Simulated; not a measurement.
# Sm4P4, PBE: a self-consistent calculation at fixed positions

Program: an electronic-structure code (development build), plane waves with its own PAW datasets. The cell is a known structure type with other elements put in, then strained and with its atoms displaced. It was generated, and needn't be a real material.

## Input

Lengths are in Å, energies in eV and positions fractional. Keys for the starting density, mixing and convergence are left out.

```yaml
crystal:
  lattice:
    - [3.982219, -0.024964, 0.016647]
    - [-2.012729, 3.466892, 0.013952]
    - [0.055681, 0.086031, 13.396387]
  atoms:
    - { symbol: Sm, position: [0.327799, 0.67063, 0.122188] }
    - { symbol: Sm, position: [0.662003, 0.341064, 0.624346] }
    - { symbol: Sm, position: [0.336204, 0.678083, 0.370632] }
    - { symbol: Sm, position: [0.667197, 0.332844, 0.873451] }
    - { symbol: P, position: [0.019952, 0.002067, 0.004157] }
    - { symbol: P, position: [0.00054, 0.006266, 0.497318] }
    - { symbol: P, position: [0.651871, 0.342022, 0.249192] }
    - { symbol: P, position: [0.341602, 0.671212, 0.750572] }
kpoints:
  mp_grid: { grid: [5, 5, 2], shift: [0.5, 0.0, 0.0] }
magnetization:
  spin_polarized: false
scf:
  occupations: { method: fermi_dirac }
  lower_state_search: "off"
hamiltonian:
  pseudopotentials: { kind: paw }
  xc: pbe
basis:
  ecutwfc: 420
```

## Result

- Free energy: -35993.7980 eV per cell, -4499.2248 eV per atom (its zero depends on the PAW datasets)
- Energy extrapolated to zero smearing: -35992.2813 eV per cell
- Valence electrons: 84
- k-points at the start of the run: 26
- Spin: not polarised

Electrons near each atom are the smooth valence density's integral over a sphere (radii in Å: Sm 1.40, P 1.39). The spheres may overlap, only waves up to 11 Å⁻¹ are summed, and the values aren't ionic charges.

| Atom | Electrons |
|---|---|
| Sm 1 | 13.77 |
| Sm 2 | 13.74 |
| Sm 3 | 13.76 |
| Sm 4 | 13.74 |
| P 5 | 4.63 |
| P 6 | 4.59 |
| P 7 | 4.62 |
| P 8 | 4.63 |

Long-wave Fourier components of the smooth valence density, as its integral over the cell times exp(-iG·r), in electrons:

| h k l | d, Å | Re | Im |
|---|---|---|---|
| 0 0 1 | 13.395 | 0.38 | -0.25 |
| 0 0 2 | 6.698 | -0.42 | -0.11 |
| 0 0 3 | 4.465 | 0.67 | -0.31 |
| 1 -1 0 | 3.469 | -17.2 | -1.24 |
| 0 1 0 | 3.454 | -16.8 | 0.66 |
| 1 0 0 | 3.431 | -17.5 | -0.59 |
| 1 -1 1 | 3.359 | 18.5 | 0.95 |
| 1 -1 -1 | 3.357 | -19.8 | -0.50 |
| 0 1 1 | 3.355 | 19.6 | -0.68 |
| 0 0 4 | 3.349 | -28.9 | -2.34 |
| 1 0 1 | 3.335 | -19.2 | -0.95 |
| 0 1 -1 | 3.334 | -19.7 | 0.85 |
| 1 0 -1 | 3.313 | 19.9 | -0.44 |
| 0 1 2 | 3.086 | 6.04 | 0.47 |

This state isn't known to be the ground state.
